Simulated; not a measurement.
# Ti4Ge4Dy4, r2SCAN: a self-consistent calculation at fixed positions

Program: an electronic-structure code (development build), plane waves with its own PAW datasets. The cell matches entry 1526898 of the Crystallography Open Database, at 1.039 times its volume per atom.

## Input

Lengths are in Å, energies in eV and positions fractional. Keys for the starting density, mixing and convergence are left out.

```yaml
crystal:
  lattice:
    - [4.0858853, 0.0, 0.0]
    - [0.0, 8.17177061, 0.0]
    - [0.0, 0.0, 7.70382836]
  atoms:
    - { symbol: Ti, position: [0.75, 0.125, 0.0], spin: 1.0 }
    - { symbol: Ti, position: [0.75, 0.625, 0.0], spin: 1.0 }
    - { symbol: Ti, position: [0.25, 0.375, 0.0], spin: 1.0 }
    - { symbol: Ti, position: [0.25, 0.875, 0.0], spin: 1.0 }
    - { symbol: Ge, position: [0.25, 0.125, 0.259] }
    - { symbol: Ge, position: [0.25, 0.625, 0.259] }
    - { symbol: Ge, position: [0.75, 0.375, 0.741] }
    - { symbol: Ge, position: [0.75, 0.875, 0.741] }
    - { symbol: Dy, position: [0.25, 0.125, 0.656], spin: 5.0 }
    - { symbol: Dy, position: [0.25, 0.625, 0.656], spin: 5.0 }
    - { symbol: Dy, position: [0.75, 0.375, 0.344], spin: 5.0 }
    - { symbol: Dy, position: [0.75, 0.875, 0.344], spin: 5.0 }
kpoints:
  mp_grid: { grid: [5, 3, 3], shift: [0.0, 0.0, 0.5] }
magnetization:
  spin_polarized: true
scf:
  occupations: { method: fermi_dirac, width: 0.0307 }
hamiltonian:
  pseudopotentials: { kind: paw }
  xc: r2scan
basis:
  ecutwfc: 500
```

## Result

- Free energy: -69710.6103 eV per cell, -5809.2175 eV per atom (its zero depends on the PAW datasets)
- Energy extrapolated to zero smearing: -69710.5984 eV per cell
- Valence electrons: 184
- k-points at the start of the run: 23 (the crystal's symmetry wasn't imposed)
- Spin: collinear
- Total spin moment of the cell: about 24.3 μB

Electrons near each atom are the smooth valence density's integral over a sphere (radii in Å: Ti 1.40, Ge 1.40, Dy 1.40). The spheres may overlap, only waves up to 11 Å⁻¹ are summed, and the values aren't ionic charges. The spin moments are the program's own, from other spheres that don't overlap.

| Atom | Electrons | Spin moment, μB |
|---|---|---|
| Ti 1 | 10.75 | 0.72 |
| Ti 2 | 10.75 | 0.72 |
| Ti 3 | 10.75 | 0.72 |
| Ti 4 | 10.75 | 0.72 |
| Ge 5 | 13.17 | -0.07 |
| Ge 6 | 13.17 | -0.07 |
| Ge 7 | 13.17 | -0.07 |
| Ge 8 | 13.17 | -0.07 |
| Dy 9 | 17.75 | 4.98 |
| Dy 10 | 17.75 | 4.98 |
| Dy 11 | 17.75 | 4.98 |
| Dy 12 | 17.75 | 4.98 |

Long-wave Fourier components of the smooth valence density, as its integral over the cell times exp(-iG·r), in electrons:

| h k l | d, Å | Re | Im |
|---|---|---|---|
| 0 0 1 | 7.704 | 0.24 | 0.00 |
| 0 0 2 | 3.852 | -31.8 | 0.00 |
| 0 2 1 | 3.610 | 4.05 | 0.00 |
| 0 2 -1 | 3.610 | -4.09 | 0.00 |
| 1 0 1 | 3.610 | 4.06 | 0.00 |
| 1 0 -1 | 3.610 | -4.06 | 0.00 |
| 1 2 0 | 2.889 | -58.9 | 0.00 |
| 1 -2 0 | 2.889 | 58.9 | 0.00 |
| 0 2 2 | 2.803 | -39.5 | 0.00 |
| 0 2 -2 | 2.803 | 39.5 | 0.00 |
| 1 0 2 | 2.803 | -39.5 | 0.00 |
| 1 0 -2 | 2.803 | 39.5 | 0.00 |
| 1 2 1 | 2.705 | 54.2 | -0.01 |
| 1 2 -1 | 2.705 | 54.2 | 0.02 |

This state isn't known to be the ground state. An open f shell has many self-consistent states, and a run often ends in a higher one.
